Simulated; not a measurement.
# I2Li2O4H8, PBE: a self-consistent calculation at fixed positions

Program: an electronic-structure code (development build), plane waves with its own PAW datasets. The cell comes from a database entry, at a slightly scaled volume.

## Input

Lengths are in Å, energies in eV and positions fractional. Keys for the starting density, mixing and convergence are left out.

```yaml
crystal:
  lattice:
    - [5.521004, 0.0, 0.0]
    - [2.703996, 6.376416, 0.0]
    - [1.137789, 3.127253, 6.221546]
  atoms:
    - { symbol: I, position: [0.25309, 0.13252, 0.22338] }
    - { symbol: I, position: [0.74691, 0.86748, 0.77662] }
    - { symbol: Li, position: [0.297, 0.406, 0.48] }
    - { symbol: Li, position: [0.703, 0.594, 0.52] }
    - { symbol: O, position: [0.985, 0.7067, 0.308] }
    - { symbol: O, position: [0.015, 0.2933, 0.692] }
    - { symbol: O, position: [0.606, 0.4825, 0.3072] }
    - { symbol: O, position: [0.394, 0.5175, 0.6928] }
    - { symbol: H, position: [0.979161, 0.710554, 0.167861] }
    - { symbol: H, position: [0.020839, 0.289446, 0.832139] }
    - { symbol: H, position: [0.071801, 0.81468, 0.287168] }
    - { symbol: H, position: [0.928199, 0.18532, 0.712832] }
    - { symbol: H, position: [0.564661, 0.62891, 0.172618] }
    - { symbol: H, position: [0.435339, 0.37109, 0.827382] }
    - { symbol: H, position: [0.72709, 0.363156, 0.263887] }
    - { symbol: H, position: [0.27291, 0.636844, 0.736113] }
kpoints:
  mp_grid: { grid: [4, 3, 3], shift: [0.5, 0.0, 0.5] }
magnetization:
  spin_polarized: false
scf:
  occupations: { method: fermi_dirac }
  lower_state_search: "off"
hamiltonian:
  pseudopotentials: { kind: paw }
  xc: pbe
basis:
  ecutwfc: 420
```

## Result

- Free energy: -17839.5465 eV per cell, -1114.9717 eV per atom (its zero depends on the PAW datasets)
- Energy extrapolated to zero smearing: -17839.5465 eV per cell
- Valence electrons: 72
- k-points at the start of the run: 18
- Spin: not polarised

Electrons near each atom are the smooth valence density's integral over a sphere (radii in Å: I 1.40, Li 1.40, O 0.95, H 0.66). The spheres may overlap, only waves up to 11 Å⁻¹ are summed, and the values aren't ionic charges.

| Atom | Electrons |
|---|---|
| I 1 | 15.12 |
| I 2 | 15.12 |
| Li 3 | 3.00 |
| Li 4 | 3.00 |
| O 5 | 5.99 |
| O 6 | 5.99 |
| O 7 | 5.99 |
| O 8 | 5.99 |
| H 9 | 1.01 |
| H 10 | 1.01 |
| H 11 | 1.01 |
| H 12 | 1.01 |
| H 13 | 1.01 |
| H 14 | 1.01 |
| H 15 | 1.00 |
| H 16 | 1.00 |

Long-wave Fourier components of the smooth valence density, as its integral over the cell times exp(-iG·r), in electrons:

| h k l | d, Å | Re | Im |
|---|---|---|---|
| 0 0 1 | 6.221 | -7.04 | 0.00 |
| 0 1 0 | 5.697 | -0.41 | 0.00 |
| 0 1 1 | 5.652 | 1.42 | 0.00 |
| 1 0 0 | 5.081 | 1.65 | 0.00 |
| 1 1 0 | 4.736 | -14.4 | 0.00 |
| 1 1 1 | 4.620 | -17.0 | 0.00 |
| 1 0 -1 | 3.990 | 17.0 | 0.00 |
| 1 0 1 | 3.883 | -16.5 | 0.00 |
| 0 1 -1 | 3.493 | 17.1 | 0.00 |
| 0 1 2 | 3.461 | -16.8 | 0.00 |
| 1 2 1 | 3.353 | 0.82 | 0.00 |
| 1 -1 -1 | 3.275 | 30.2 | 0.00 |
| 1 1 -1 | 3.262 | 6.31 | 0.00 |
| 1 -1 0 | 3.253 | 24.0 | 0.00 |

This state isn't known to be the ground state.
